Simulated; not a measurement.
# O6Ti2Co2, r2SCAN: a self-consistent calculation at fixed positions

Program: an electronic-structure code (development build), plane waves with its own PAW datasets. The cell is strained, with displaced atoms. It was generated, and needn't be a real material.

## Input

Lengths are in Å, energies in eV and positions fractional. Keys for the starting density, mixing and convergence are left out.

```yaml
crystal:
  lattice:
    - [2.430628, -4.520564, 0.005633]
    - [-0.001584, 2.877215, -4.235791]
    - [5.616215, -0.043635, -0.027702]
  atoms:
    - { symbol: O, position: [0.793943, 0.773321, 0.721526] }
    - { symbol: O, position: [0.53016, 0.042109, 0.709211] }
    - { symbol: O, position: [0.213457, 0.41645, 0.724572] }
    - { symbol: O, position: [0.180786, 0.281348, 0.236634] }
    - { symbol: O, position: [0.456981, 0.97548, 0.263376] }
    - { symbol: O, position: [0.720076, 0.542004, 0.285645] }
    - { symbol: Ti, position: [0.662781, 0.846349, 0.424633] }
    - { symbol: Ti, position: [0.245311, 0.136005, 0.559387] }
    - { symbol: Co, position: [0.321097, 0.671138, 0.026363] }
    - { symbol: Co, position: [0.736475, 0.368426, 0.954745] }
kpoints:
  mp_grid: { grid: [5, 4, 4], shift: [0.5, 0.5, 0.0] }
magnetization:
  spin_polarized: false
scf:
  occupations: { method: fermi_dirac, width: 0.0133 }
  lower_state_search: "off"
hamiltonian:
  pseudopotentials: { kind: paw }
  xc: r2scan
basis:
  ecutwfc: 500
```

## Result

- Free energy: -18687.1620 eV per cell, -1868.7162 eV per atom (its zero depends on the PAW datasets)
- Energy extrapolated to zero smearing: -18687.1584 eV per cell
- Valence electrons: 94
- k-points at the start of the run: 40
- Spin: not polarised

Electrons near each atom are the smooth valence density's integral over a sphere (radii in Å: O 0.95, Ti 1.40, Co 1.39). The spheres may overlap, only waves up to 11 Å⁻¹ are summed, and the values aren't ionic charges.

| Atom | Electrons |
|---|---|
| O 1 | 5.76 |
| O 2 | 5.71 |
| O 3 | 5.83 |
| O 4 | 5.67 |
| O 5 | 5.77 |
| O 6 | 5.79 |
| Ti 7 | 11.74 |
| Ti 8 | 12.25 |
| Co 9 | 16.77 |
| Co 10 | 16.54 |

Long-wave Fourier components of the smooth valence density, as the integral over the cell of the density times exp(-iG·r), in electrons:

| h k l | d, Å | Re | Im |
|---|---|---|---|
| 0 0 1 | 4.680 | 7.22 | 0.67 |
| 1 0 1 | 4.282 | -3.15 | 4.94 |
| 0 1 0 | 4.224 | -5.25 | 0.79 |
| 1 -1 0 | 4.207 | -4.79 | 5.17 |
| 1 -1 1 | 3.777 | -21.2 | -0.06 |
| 0 1 1 | 3.776 | -18.6 | 1.30 |
| 1 0 0 | 3.714 | -17.2 | 0.01 |
| 1 0 2 | 2.796 | -24.0 | -3.03 |
| 0 1 -1 | 2.739 | -26.0 | 0.81 |
| 1 -1 -1 | 2.730 | -24.9 | 0.42 |
| 1 1 1 | 2.573 | 23.0 | -2.97 |
| 2 -1 1 | 2.565 | 29.0 | 0.51 |
| 1 -2 0 | 2.560 | 18.9 | 1.60 |
| 1 -1 2 | 2.390 | -6.65 | -2.82 |

This state isn't known to be the ground state. Spin polarisation was switched off, and a magnetic state may lie much lower.
